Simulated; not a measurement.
# Mn3Ru2PdAs3, a composed functional: a self-consistent calculation at fixed positions

Program: an electronic-structure code (development build), plane waves with its own PAW datasets. The cell is a crystal's, with a point defect. It was generated, and needn't be a real material.

## Input

Lengths are in Å, energies in eV and positions fractional. Keys for the starting density, mixing and convergence are left out.

```yaml
crystal:
  lattice:
    - [6.408183, -0.163524, -0.093162]
    - [-3.345707, 5.663874, 0.09848]
    - [-0.051675, 0.033241, 3.574082]
  atoms:
    - { symbol: Mn, position: [0.602101, 0.008719, 0.480105] }
    - { symbol: Mn, position: [0.395615, 0.42226, 0.557234] }
    - { symbol: Mn, position: [0.015808, 0.61997, 0.437378] }
    - { symbol: Ru, position: [0.20432, 0.941697, 0.970977] }
    - { symbol: Pd, position: [0.728055, 0.748282, 0.004351] }
    - { symbol: Ru, position: [0.967021, 0.278657, 0.999202] }
    - { symbol: As, position: [0.990056, 0.982848, 0.503306] }
    - { symbol: As, position: [0.308116, 0.660775, 0.938489] }
    - { symbol: As, position: [0.637298, 0.292512, 0.976726] }
kpoints:
  mp_grid: { grid: [4, 3, 5], shift: [0.0, 0.0, 0.0] }
magnetization:
  spin_polarized: false
scf:
  occupations: { method: cold, width: 0.0443 }
  lower_state_search: "off"
hamiltonian:
  pseudopotentials: { kind: paw }
  xc: { exchange: { rpw86: 0.35, pbe: 0.65 }, correlation: pbesol }
basis:
  ecutwfc: 420
```

## Result

- Free energy: -45152.6264 eV per cell, -5016.9585 eV per atom (its zero depends on the PAW datasets)
- Energy extrapolated to zero smearing: -45152.6258 eV per cell
- Valence electrons: 140
- k-points at the start of the run: 31
- Spin: not polarised

Electrons near each atom are the smooth valence density's integral over a sphere (radii in Å: Mn 1.40, Ru 1.40, Pd 1.40, As 1.40). The spheres may overlap, only waves up to 11 Å⁻¹ are summed, and the values aren't ionic charges.

| Atom | Electrons |
|---|---|
| Mn 1 | 14.60 |
| Mn 2 | 14.44 |
| Mn 3 | 14.76 |
| Ru 4 | 15.75 |
| Pd 5 | 17.74 |
| Ru 6 | 15.58 |
| As 7 | 14.91 |
| As 8 | 14.87 |
| As 9 | 14.68 |

Long-wave Fourier components of the smooth valence density, as its integral over the cell times exp(-iG·r), in electrons:

| h k l | d, Å | Re | Im |
|---|---|---|---|
| 1 -1 0 | 5.676 | -1.41 | 1.55 |
| 0 1 0 | 5.576 | 4.57 | 9.13 |
| 1 0 0 | 5.434 | 6.96 | 2.30 |
| 0 0 1 | 3.572 | 12.6 | 6.04 |
| 1 -2 0 | 3.287 | 1.02 | -11.8 |
| 2 -1 0 | 3.200 | -1.15 | -1.46 |
| 1 1 0 | 3.146 | 13.4 | 13.1 |
| 1 -1 -1 | 3.071 | -5.19 | -5.56 |
| 0 1 1 | 3.032 | -2.97 | -0.90 |
| 1 0 -1 | 3.007 | -9.89 | 10.8 |
| 0 1 -1 | 2.985 | -7.58 | 3.50 |
| 1 -1 1 | 2.978 | -9.83 | 3.63 |
| 1 0 1 | 2.964 | 4.21 | -4.03 |
| 2 -2 0 | 2.838 | 14.5 | 0.34 |

This state isn't known to be the ground state.
